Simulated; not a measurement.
# Ba2Br2In2, r2SCAN: a self-consistent calculation at fixed positions

Program: an electronic-structure code (development build), plane waves with its own PAW datasets. The cell is a known structure type with other elements put in, at an estimated volume. It was generated, and needn't be a real material.

## Input

Lengths are in Å, energies in eV and positions fractional. Keys for the starting density, mixing and convergence are left out.

```yaml
crystal:
  lattice:
    - [4.843801, 0.0, 0.0]
    - [0.0, 4.843801, 0.0]
    - [0.0, 0.0, 7.995281]
  atoms:
    - { symbol: Ba, position: [0.25, 0.25, 0.1911] }
    - { symbol: Ba, position: [0.75, 0.75, 0.8089] }
    - { symbol: Br, position: [0.25, 0.25, 0.6497] }
    - { symbol: Br, position: [0.75, 0.75, 0.3503] }
    - { symbol: In, position: [0.75, 0.25, 0.0] }
    - { symbol: In, position: [0.25, 0.75, 0.0] }
kpoints:
  mp_grid: { grid: [4, 4, 3], shift: [0.0, 0.0, 0.0] }
magnetization:
  spin_polarized: false
scf:
  occupations: { method: fermi_dirac }
  lower_state_search: "off"
hamiltonian:
  pseudopotentials: { kind: paw }
  xc: r2scan
basis:
  ecutwfc: 500
```

## Result

- Free energy: -28739.5045 eV per cell, -4789.9174 eV per atom (its zero depends on the PAW datasets)
- Energy extrapolated to zero smearing: -28739.4440 eV per cell
- Valence electrons: 60
- k-points at the start of the run: 12
- Spin: not polarised

Electrons near each atom are the smooth valence density's integral over a sphere (radii in Å: Ba 1.40, Br 1.40, In 1.40). The spheres may overlap, only waves up to 11 Å⁻¹ are summed, and the values aren't ionic charges.

| Atom | Electrons |
|---|---|
| Ba 1 | 7.58 |
| Ba 2 | 7.58 |
| Br 3 | 6.05 |
| Br 4 | 6.05 |
| In 5 | 11.73 |
| In 6 | 11.73 |

Long-wave Fourier components of the smooth valence density, as its integral over the cell times exp(-iG·r), in electrons:

| h k l | d, Å | Re | Im |
|---|---|---|---|
| 0 0 1 | 7.995 | 22.4 | 0.00 |
| 0 1 1 | 4.143 | -2.78 | 0.00 |
| 0 1 -1 | 4.143 | 2.78 | 0.00 |
| 1 0 1 | 4.143 | -2.78 | 0.00 |
| 1 0 -1 | 4.143 | 2.78 | 0.00 |
| 0 0 2 | 3.998 | 8.75 | 0.00 |
| 1 1 0 | 3.425 | 1.05 | 0.00 |
| 1 -1 0 | 3.425 | -1.05 | 0.00 |
| 1 1 1 | 3.148 | 16.7 | 0.00 |
| 1 1 -1 | 3.148 | 16.7 | 0.00 |
| 1 -1 1 | 3.148 | -16.7 | 0.00 |
| 1 -1 -1 | 3.148 | -16.7 | 0.00 |
| 0 1 2 | 3.083 | -10.6 | 0.00 |
| 0 1 -2 | 3.083 | 10.6 | 0.00 |

This state isn't known to be the ground state.
